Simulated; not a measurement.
# Dy2Pt4, PBE: a self-consistent calculation at fixed positions

Program: an electronic-structure code (development build), plane waves with its own PAW datasets. The cell is a known structure type with other elements put in, then strained and with its atoms displaced. It was generated, and needn't be a real material.

## Input

Lengths are in Å, energies in eV and positions fractional. Keys for the starting density, mixing and convergence are left out.

```yaml
crystal:
  lattice:
    - [-0.041198, 3.886002, 3.889136]
    - [3.789614, 0.023169, 3.824768]
    - [3.751603, 3.783623, 0.061181]
  atoms:
    - { symbol: Dy, position: [0.00279, 0.033249, 0.996102] }
    - { symbol: Dy, position: [0.230517, 0.265582, 0.212738] }
    - { symbol: Pt, position: [0.606835, 0.61168, 0.673104] }
    - { symbol: Pt, position: [0.127947, 0.617804, 0.635777] }
    - { symbol: Pt, position: [0.615133, 0.676168, 0.041043] }
    - { symbol: Pt, position: [0.662536, 0.131647, 0.586287] }
kpoints:
  mp_grid: { grid: [4, 4, 4], shift: [0.5, 0.5, 0.5] }
magnetization:
  spin_polarized: false
scf:
  occupations: { method: fermi_dirac }
  lower_state_search: "off"
hamiltonian:
  pseudopotentials: { kind: paw }
  xc: pbe
basis:
  ecutwfc: 420
```

## Result

- Free energy: -71299.0590 eV per cell, -11883.1765 eV per atom (its zero depends on the PAW datasets)
- Energy extrapolated to zero smearing: -71298.2771 eV per cell
- Valence electrons: 112
- k-points at the start of the run: 32
- Spin: not polarised

Electrons near each atom are the smooth valence density's integral over a sphere (radii in Å: Dy 1.40, Pt 1.40). The spheres may overlap, only waves up to 11 Å⁻¹ are summed, and the values aren't ionic charges.

| Atom | Electrons |
|---|---|
| Dy 1 | 18.02 |
| Dy 2 | 18.01 |
| Pt 3 | 17.44 |
| Pt 4 | 17.17 |
| Pt 5 | 17.56 |
| Pt 6 | 17.21 |

Long-wave Fourier components of the smooth valence density, as its integral over the cell times exp(-iG·r), in electrons:

| h k l | d, Å | Re | Im |
|---|---|---|---|
| 1 0 0 | 4.483 | -1.56 | 4.11 |
| 1 1 1 | 4.419 | -5.39 | -10.6 |
| 0 1 0 | 4.384 | -4.11 | 1.89 |
| 0 0 1 | 4.326 | 5.05 | 11.8 |
| 1 1 0 | 3.825 | 2.12 | -3.47 |
| 1 0 1 | 3.821 | -7.52 | -7.08 |
| 0 1 1 | 3.791 | -8.48 | -4.94 |
| 2 1 1 | 2.749 | 21.6 | 2.89 |
| 1 -1 0 | 2.720 | 22.4 | 11.4 |
| 1 0 -1 | 2.693 | 22.3 | 1.50 |
| 1 2 1 | 2.692 | 22.1 | -2.33 |
| 1 1 2 | 2.663 | 24.8 | 1.33 |
| 0 1 -1 | 2.660 | 24.9 | 8.19 |
| 2 0 1 | 2.337 | 23.9 | 15.7 |

This state isn't known to be the ground state.
